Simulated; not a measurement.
# F12Sb2Ba, r2SCAN: a self-consistent calculation at fixed positions

Program: an electronic-structure code (development build), plane waves with its own PAW datasets. The cell matches entry 1536716 of the Crystallography Open Database, at 0.996 times its volume per atom.

## Input

Lengths are in Å, energies in eV and positions fractional. Keys for the starting density, mixing and convergence are left out.

```yaml
crystal:
  lattice:
    - [4.878844, 0.0, 0.0]
    - [-2.261157, 4.535178, 0.0]
    - [-1.533186, -3.207513, 7.848497]
  atoms:
    - { symbol: F, position: [0.297, 0.864, 0.515] }
    - { symbol: Sb, position: [0.898, 0.617, 0.395] }
    - { symbol: Sb, position: [0.578, 0.264, 0.896] }
    - { symbol: F, position: [0.18, 0.017, 0.771] }
    - { symbol: F, position: [0.797, 0.852, 0.515] }
    - { symbol: F, position: [0.477, 0.5, 0.021] }
    - { symbol: F, position: [0.633, 0.482, 0.771] }
    - { symbol: F, position: [0.679, 0.029, 0.771] }
    - { symbol: F, position: [0.999, 0.382, 0.27] }
    - { symbol: F, position: [0.501, 0.37, 0.27] }
    - { symbol: F, position: [0.522, 0.047, 0.021] }
    - { symbol: F, position: [0.953, 0.835, 0.27] }
    - { symbol: F, position: [0.975, 0.511, 0.021] }
    - { symbol: Ba, position: [0.0, 0.0, 0.0] }
    - { symbol: F, position: [0.843, 0.4, 0.515] }
kpoints:
  mp_grid: { grid: [5, 4, 3], shift: [0.5, 0.0, 0.5] }
magnetization:
  spin_polarized: false
scf:
  occupations: { method: fermi_dirac }
  lower_state_search: "off"
hamiltonian:
  pseudopotentials: { kind: paw }
  xc: r2scan
basis:
  ecutwfc: 500
```

## Result

- Free energy: -28672.4310 eV per cell, -1911.4954 eV per atom (its zero depends on the PAW datasets)
- Energy extrapolated to zero smearing: -28672.4310 eV per cell
- Valence electrons: 124
- k-points at the start of the run: 31
- Spin: not polarised

Electrons near each atom are the smooth valence density's integral over a sphere (radii in Å: F 0.96, Sb 1.40, Ba 1.40). The spheres may overlap, only waves up to 11 Å⁻¹ are summed, and the values aren't ionic charges.

| Atom | Electrons |
|---|---|
| F 1 | 6.97 |
| Sb 2 | 18.07 |
| Sb 3 | 17.89 |
| F 4 | 6.99 |
| F 5 | 6.98 |
| F 6 | 6.99 |
| F 7 | 6.96 |
| F 8 | 6.98 |
| F 9 | 6.99 |
| F 10 | 6.99 |
| F 11 | 7.01 |
| F 12 | 6.98 |
| F 13 | 7.00 |
| Ba 14 | 7.67 |
| F 15 | 6.99 |

Long-wave Fourier components of the smooth valence density, as the integral over the cell of the density times exp(-iG·r), in electrons:

| h k l | d, Å | Re | Im |
|---|---|---|---|
| 0 0 1 | 7.848 | 7.91 | -0.97 |
| 0 1 -1 | 4.472 | -5.77 | -39.5 |
| 1 0 -1 | 4.282 | -17.5 | 15.2 |
| 1 -1 0 | 4.223 | -4.98 | -34.5 |
| 0 1 0 | 4.198 | -6.58 | -4.74 |
| 1 0 0 | 4.112 | 3.65 | 24.0 |
| 0 0 2 | 3.924 | 10.8 | 21.2 |
| 1 -1 1 | 3.774 | 3.28 | -0.55 |
| 1 -1 -1 | 3.666 | 2.50 | 3.31 |
| 0 1 -2 | 3.633 | -6.31 | 15.5 |
| 1 0 -2 | 3.484 | 10.5 | 1.90 |
| 0 1 1 | 3.228 | 9.55 | -3.44 |
| 1 0 1 | 3.224 | -20.2 | -22.0 |
| 1 -1 2 | 2.926 | 3.09 | -0.16 |

This state isn't known to be the ground state.
